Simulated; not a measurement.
# Ba2Pd4, r2SCANh: a self-consistent calculation at fixed positions

Program: an electronic-structure code (development build), plane waves with its own PAW datasets. The cell is a known structure type with other elements put in, at an estimated volume. It was generated, and needn't be a real material.

## Input

Lengths are in Å, energies in eV and positions fractional. Keys for the starting density, mixing and convergence are left out.

```yaml
crystal:
  lattice:
    - [4.676547, 0.0, 0.0]
    - [0.0, 3.935744, 0.0]
    - [-1.706603, 0.0, 8.347201]
  atoms:
    - { symbol: Ba, position: [0.41978, 0.25, 0.2847], spin: 0.0 }
    - { symbol: Ba, position: [0.58022, 0.75, 0.7153], spin: 0.0 }
    - { symbol: Pd, position: [0.82881, 0.25, 0.02234], spin: 1.0 }
    - { symbol: Pd, position: [0.17119, 0.75, 0.97766], spin: 1.0 }
    - { symbol: Pd, position: [0.0391, 0.25, 0.6047], spin: 1.0 }
    - { symbol: Pd, position: [0.9609, 0.75, 0.3953], spin: 1.0 }
kpoints:
  mp_grid: { grid: [2, 3, 1], shift: [0, 0, 0] }
magnetization:
  spin_polarized: true
scf:
  occupations: { method: fermi_dirac }
hamiltonian:
  pseudopotentials: { kind: paw }
  xc: r2scanh
basis:
  ecutwfc: 500
```

## Result

The hybrid ran on the mesh above. Its free energy and density were then corrected to a 4×5×2 mesh, by adding the change that an r2SCAN run showed between the two meshes.

- Free energy: -39871.6781 eV per cell, -6645.2797 eV per atom (its zero depends on the PAW datasets)
- Valence electrons: 92
- k-points at the start of the run: 4
- Spin: collinear
- Total spin moment of the cell: about 0.7 μB

Electrons near each atom are the smooth valence density's integral over a sphere (radii in Å: Ba 1.40, Pd 1.40). The spheres may overlap, only waves up to 11 Å⁻¹ are summed, and the values aren't ionic charges. The spin moments are the program's own, from other spheres that don't overlap.

| Atom | Electrons | Spin moment, μB |
|---|---|---|
| Ba 1 | 7.40 | 0.02 |
| Ba 2 | 7.40 | 0.02 |
| Pd 3 | 17.23 | 0.16 |
| Pd 4 | 17.23 | 0.16 |
| Pd 5 | 17.32 | 0.04 |
| Pd 6 | 17.32 | 0.04 |

Long-wave Fourier components of the smooth valence density, as the integral over the cell of the density times exp(-iG·r), in electrons:

| h k l | d, Å | Re | Im |
|---|---|---|---|
| 0 0 1 | 8.347 | 3.14 | 0.00 |
| 1 0 0 | 4.582 | 32.8 | 0.00 |
| 1 0 -1 | 4.406 | -9.17 | 0.00 |
| 0 0 2 | 4.174 | 25.0 | 0.00 |
| 1 0 1 | 3.715 | -3.41 | 0.00 |
| 0 1 1 | 3.560 | 3.65 | 0.00 |
| 0 1 -1 | 3.560 | -3.65 | 0.00 |
| 1 0 -2 | 3.448 | 23.0 | 0.00 |
| 1 1 0 | 2.986 | 11.6 | 0.00 |
| 1 -1 0 | 2.986 | -11.6 | 0.00 |
| 1 1 -1 | 2.935 | 7.43 | 0.00 |
| 1 -1 -1 | 2.935 | -7.43 | 0.00 |
| 0 1 2 | 2.863 | -25.3 | 0.00 |
| 0 1 -2 | 2.863 | 25.3 | 0.00 |

This state isn't known to be the ground state. The atoms' spin moments are those before the correction to the finer mesh.
